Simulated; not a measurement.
# Li2B2H8, PBE: a self-consistent calculation at fixed positions

Program: an electronic-structure code (development build), plane waves with its own PAW datasets. The cell is strained, with displaced atoms. It was generated, and needn't be a real material.

## Input

Lengths are in Å, energies in eV and positions fractional. Keys for the starting density, mixing and convergence are left out.

```yaml
crystal:
  lattice:
    - [2.159222, 3.831372, -0.028803]
    - [-2.172607, 3.8391, -0.033804]
    - [0.008141, -0.05884, 7.086832]
  atoms:
    - { symbol: Li, position: [0.344825, 0.329456, 0.995332] }
    - { symbol: Li, position: [0.663971, 0.661997, 0.493071] }
    - { symbol: B, position: [0.327369, 0.340502, 0.56432] }
    - { symbol: B, position: [0.667149, 0.66875, 0.076057] }
    - { symbol: H, position: [0.331682, 0.326685, 0.415872] }
    - { symbol: H, position: [0.653919, 0.674419, 0.915437] }
    - { symbol: H, position: [0.193941, 0.203745, 0.621115] }
    - { symbol: H, position: [0.798843, 0.396848, 0.115599] }
    - { symbol: H, position: [0.59712, 0.194889, 0.631778] }
    - { symbol: H, position: [0.788139, 0.802508, 0.123525] }
    - { symbol: H, position: [0.206673, 0.581491, 0.627771] }
    - { symbol: H, position: [0.411018, 0.794359, 0.126291] }
kpoints:
  mp_grid: { grid: [5, 5, 3], shift: [0.5, 0.0, 0.0] }
magnetization:
  spin_polarized: false
scf:
  occupations: { method: fermi_dirac }
  lower_state_search: "off"
hamiltonian:
  pseudopotentials: { kind: paw }
  xc: pbe
basis:
  ecutwfc: 420
```

## Result

- Free energy: -848.5681 eV per cell, -70.7140 eV per atom (its zero depends on the PAW datasets)
- Energy extrapolated to zero smearing: -848.5681 eV per cell
- Valence electrons: 20
- k-points at the start of the run: 38
- Spin: not polarised

Electrons near each atom are the smooth valence density's integral over a sphere (radii in Å: Li 1.40, B 1.15, H 0.66). The spheres may overlap, only waves up to 11 Å⁻¹ are summed, and the values aren't ionic charges.

| Atom | Electrons |
|---|---|
| Li 1 | 2.28 |
| Li 2 | 2.29 |
| B 3 | 4.30 |
| B 4 | 4.35 |
| H 5 | 0.90 |
| H 6 | 0.83 |
| H 7 | 0.84 |
| H 8 | 0.89 |
| H 9 | 0.84 |
| H 10 | 0.93 |
| H 11 | 0.94 |
| H 12 | 0.93 |

Long-wave Fourier components of the smooth valence density, as its integral over the cell times exp(-iG·r), in electrons:

| h k l | d, Å | Re | Im |
|---|---|---|---|
| 0 0 1 | 7.086 | -0.04 | -0.14 |
| 1 1 0 | 3.835 | -5.13 | -0.05 |
| 0 1 0 | 3.777 | -5.14 | -0.05 |
| 1 0 0 | 3.766 | -5.31 | 0.05 |
| 0 0 2 | 3.543 | 7.07 | -6.08 |
| 1 1 -1 | 3.396 | 2.35 | -2.26 |
| 1 1 1 | 3.350 | -2.13 | -2.02 |
| 0 1 -1 | 3.347 | -2.00 | 2.22 |
| 1 0 -1 | 3.334 | -2.41 | 2.24 |
| 0 1 1 | 3.320 | 2.39 | 2.17 |
| 1 0 1 | 3.317 | 1.93 | 2.45 |
| 1 1 -2 | 2.624 | -2.63 | -0.67 |
| 0 1 -2 | 2.597 | -2.87 | -0.82 |
| 1 0 -2 | 2.588 | -2.88 | -0.58 |

This state isn't known to be the ground state.
